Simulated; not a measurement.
# GaSb, a composed functional: a self-consistent calculation at fixed positions

Program: an electronic-structure code (development build), plane waves with its own PAW datasets. The cell is a known structure type with other elements put in, at an estimated volume, with no exact symmetry. It was generated, and needn't be a real material.

## Input

Lengths are in Å, energies in eV and positions fractional. Keys for the starting density, mixing and convergence are left out.

```yaml
crystal:
  lattice:
    - [-0.10788535, 3.17599407, 3.03133967]
    - [2.97429927, -0.0109676, 2.93442192]
    - [3.00340127, 3.10817833, -0.0400696]
  atoms:
    - { symbol: Ga, position: [0.008762, 0.042533, 0.91375] }
    - { symbol: Sb, position: [0.241141, 0.242361, 0.210512] }
kpoints:
  mp_grid: { grid: [5, 5, 5], shift: [0.5, 0.0, 0.0] }
magnetization:
  spin_polarized: false
scf:
  occupations: { method: fermi_dirac }
  lower_state_search: "off"
hamiltonian:
  pseudopotentials: { kind: paw }
  xc:
    exchange: { pbe: { weight: 1.0, kappa: 0.904, mu: 0.1429 } }
    correlation: pbe
basis:
  ecutwfc: 420
```

## Result

- Free energy: -10164.6880 eV per cell, -5082.3440 eV per atom (its zero depends on the PAW datasets)
- Energy extrapolated to zero smearing: -10164.6845 eV per cell
- Valence electrons: 28
- k-points at the start of the run: 63
- Spin: not polarised

Electrons near each atom are the smooth valence density's integral over a sphere (radii in Å: Ga 1.40, Sb 1.40). The spheres may overlap, only waves up to 11 Å⁻¹ are summed, and the values aren't ionic charges.

| Atom | Electrons |
|---|---|
| Ga 1 | 12.10 |
| Sb 2 | 13.22 |

Long-wave Fourier components of the smooth valence density, as its integral over the cell times exp(-iG·r), in electrons:

| h k l | d, Å | Re | Im |
|---|---|---|---|
| 1 0 0 | 3.642 | 10.5 | -10.8 |
| 0 0 1 | 3.539 | 10.9 | -4.70 |
| 0 1 0 | 3.488 | 9.90 | -12.5 |
| 1 1 1 | 3.473 | 6.11 | 11.5 |
| 1 0 1 | 3.146 | -0.60 | 1.57 |
| 0 1 1 | 3.040 | 0.19 | -0.14 |
| 1 1 0 | 3.000 | -0.24 | -3.78 |
| 1 -1 0 | 2.214 | 13.9 | 1.63 |
| 2 1 1 | 2.191 | 13.3 | 3.77 |
| 1 0 -1 | 2.185 | 12.5 | -5.42 |
| 1 1 2 | 2.159 | 10.5 | 8.62 |
| 0 1 -1 | 2.152 | 11.3 | -6.56 |
| 1 2 1 | 2.089 | 12.8 | 2.03 |
| 2 0 1 | 1.914 | 4.11 | 7.93 |

This state isn't known to be the ground state.
